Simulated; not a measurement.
# C2H5Cl, a composed functional: a self-consistent calculation at fixed positions

Program: an electronic-structure code (development build), plane waves with its own PAW datasets. The system is an isolated atom, molecule or cluster in a periodic box.

## Input

Lengths are in Å, energies in eV and positions fractional. Keys for the starting density, mixing and convergence are left out.

```yaml
crystal:
  lattice:
    - [14.342611, 0.0, 0.0]
    - [0.0, 15.462995, 0.0]
    - [0.0, 0.0, 13.689053]
  atoms:
    - { symbol: C, position: [0.542340648, 0.448922807, 0.503370776] }
    - { symbol: C, position: [0.459206177, 0.506859975, 0.497344757] }
    - { symbol: H, position: [0.58360381, 0.453318489, 0.436276231] }
    - { symbol: H, position: [0.582936787, 0.467420941, 0.563723769] }
    - { symbol: H, position: [0.518419909, 0.386225859, 0.508667346] }
    - { symbol: H, position: [0.41639619, 0.489808773, 0.437801271] }
    - { symbol: H, position: [0.424071769, 0.505575119, 0.561901216] }
    - { symbol: Cl, position: [0.501500031, 0.613774141, 0.470207322] }
kpoints:
  mp_grid: { grid: [1, 1, 1], shift: [0.0, 0.0, 0.0] }
magnetization:
  spin_polarized: false
scf:
  occupations: { method: fermi_dirac, width: 0.0159 }
  lower_state_search: "off"
hamiltonian:
  pseudopotentials: { kind: paw }
  xc:
    exchange: { pbe: { weight: 1.0, kappa: 1.282, mu: 0.2025 } }
    correlation: pbesol
basis:
  ecutwfc: 420
```

## Result

- Free energy: -1666.6056 eV per cell, -208.3257 eV per atom (its zero depends on the PAW datasets)
- Energy extrapolated to zero smearing: -1666.6056 eV per cell
- Valence electrons: 20
- k-points at the start of the run: 1
- Spin: not polarised

Electrons near each atom are the smooth valence density's integral over a sphere (radii in Å: C 1.06, H 0.66, Cl 1.28). The spheres may overlap, only waves up to 11 Å⁻¹ are summed, and the values aren't ionic charges.

| Atom | Electrons |
|---|---|
| C 1 | 4.80 |
| C 2 | 4.65 |
| H 3 | 0.88 |
| H 4 | 0.93 |
| H 5 | 0.96 |
| H 6 | 0.93 |
| H 7 | 0.98 |
| Cl 8 | 6.34 |

Long-wave Fourier components of the smooth valence density, as its integral over the cell times exp(-iG·r), in electrons:

| h k l | d, Å | Re | Im |
|---|---|---|---|
| 0 1 0 | 15.463 | -17.3 | 2.39 |
| 1 0 0 | 14.343 | -18.7 | 0.30 |
| 0 0 1 | 13.689 | -19.0 | -1.22 |
| 1 1 0 | 10.516 | 16.8 | -2.56 |
| 1 -1 0 | 10.516 | 15.6 | 2.21 |
| 0 1 1 | 10.250 | 17.3 | -1.34 |
| 0 1 -1 | 10.250 | 15.7 | -3.13 |
| 1 0 1 | 9.903 | 17.8 | 0.90 |
| 1 0 -1 | 9.903 | 17.9 | -1.45 |
| 1 1 1 | 8.339 | -16.8 | 1.55 |
| 1 1 -1 | 8.339 | -15.3 | 3.24 |
| 1 -1 1 | 8.339 | -14.0 | -2.94 |
| 1 -1 -1 | 8.339 | -15.7 | -1.19 |
| 0 2 0 | 7.731 | 11.0 | -2.64 |

This state isn't known to be the ground state.
